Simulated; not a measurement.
# YAu2Si2, PBE: a self-consistent calculation at fixed positions

Program: an electronic-structure code (development build), plane waves with its own PAW datasets. The cell is a known structure type with other elements put in, then strained and with its atoms displaced. It was generated, and needn't be a real material.

## Input

Lengths are in Å, energies in eV and positions fractional. Keys for the starting density, mixing and convergence are left out.

```yaml
crystal:
  lattice:
    - [0.072033, 4.26621, -0.121408]
    - [4.358938, 0.072033, 0.026729]
    - [2.184167, 2.311374, -4.838419]
  atoms:
    - { symbol: "Y", position: [0.014833, 0.957159, 0.015755] }
    - { symbol: Au, position: [0.829877, 0.297912, 0.46411] }
    - { symbol: Au, position: [0.195537, 0.775991, 0.487536] }
    - { symbol: Si, position: [0.344978, 0.345508, 0.251959] }
    - { symbol: Si, position: [0.639924, 0.583413, 0.73972] }
kpoints:
  mp_grid: { grid: [5, 5, 4], shift: [0.0, 0.5, 0.5] }
magnetization:
  spin_polarized: false
scf:
  occupations: { method: fermi_dirac }
  lower_state_search: "off"
hamiltonian:
  pseudopotentials: { kind: paw }
  xc: pbe
basis:
  ecutwfc: 420
```

## Result

- Free energy: -31418.1980 eV per cell, -6283.6396 eV per atom (its zero depends on the PAW datasets)
- Energy extrapolated to zero smearing: -31418.1749 eV per cell
- Valence electrons: 57
- k-points at the start of the run: 50
- Spin: not polarised

Electrons near each atom are the smooth valence density's integral over a sphere (radii in Å: Y 1.40, Au 1.40, Si 1.40). The spheres may overlap, only waves up to 11 Å⁻¹ are summed, and the values aren't ionic charges.

| Atom | Electrons |
|---|---|
| Y 1 | 8.86 |
| Au 2 | 18.53 |
| Au 3 | 18.38 |
| Si 4 | 4.66 |
| Si 5 | 4.05 |

Long-wave Fourier components of the smooth valence density, as its integral over the cell times exp(-iG·r), in electrons:

| h k l | d, Å | Re | Im |
|---|---|---|---|
| 0 0 1 | 4.785 | -22.9 | -5.48 |
| 0 1 0 | 3.986 | 1.89 | 1.68 |
| 1 0 1 | 3.978 | -6.01 | -2.27 |
| 0 1 1 | 3.944 | 4.10 | 0.53 |
| 1 0 0 | 3.809 | 15.7 | -1.65 |
| 1 1 1 | 3.099 | -14.0 | 4.69 |
| 1 -1 0 | 2.995 | -14.8 | -5.58 |
| 1 1 2 | 2.640 | 23.9 | -0.30 |
| 1 0 2 | 2.628 | 10.5 | 0.06 |
| 1 -1 1 | 2.599 | 22.6 | 3.89 |
| 0 1 -1 | 2.591 | 7.56 | 0.65 |
| 1 1 0 | 2.563 | 20.7 | -4.72 |
| 0 1 2 | 2.557 | 6.70 | 0.65 |
| 1 0 -1 | 2.484 | -4.07 | 2.21 |

This state isn't known to be the ground state.
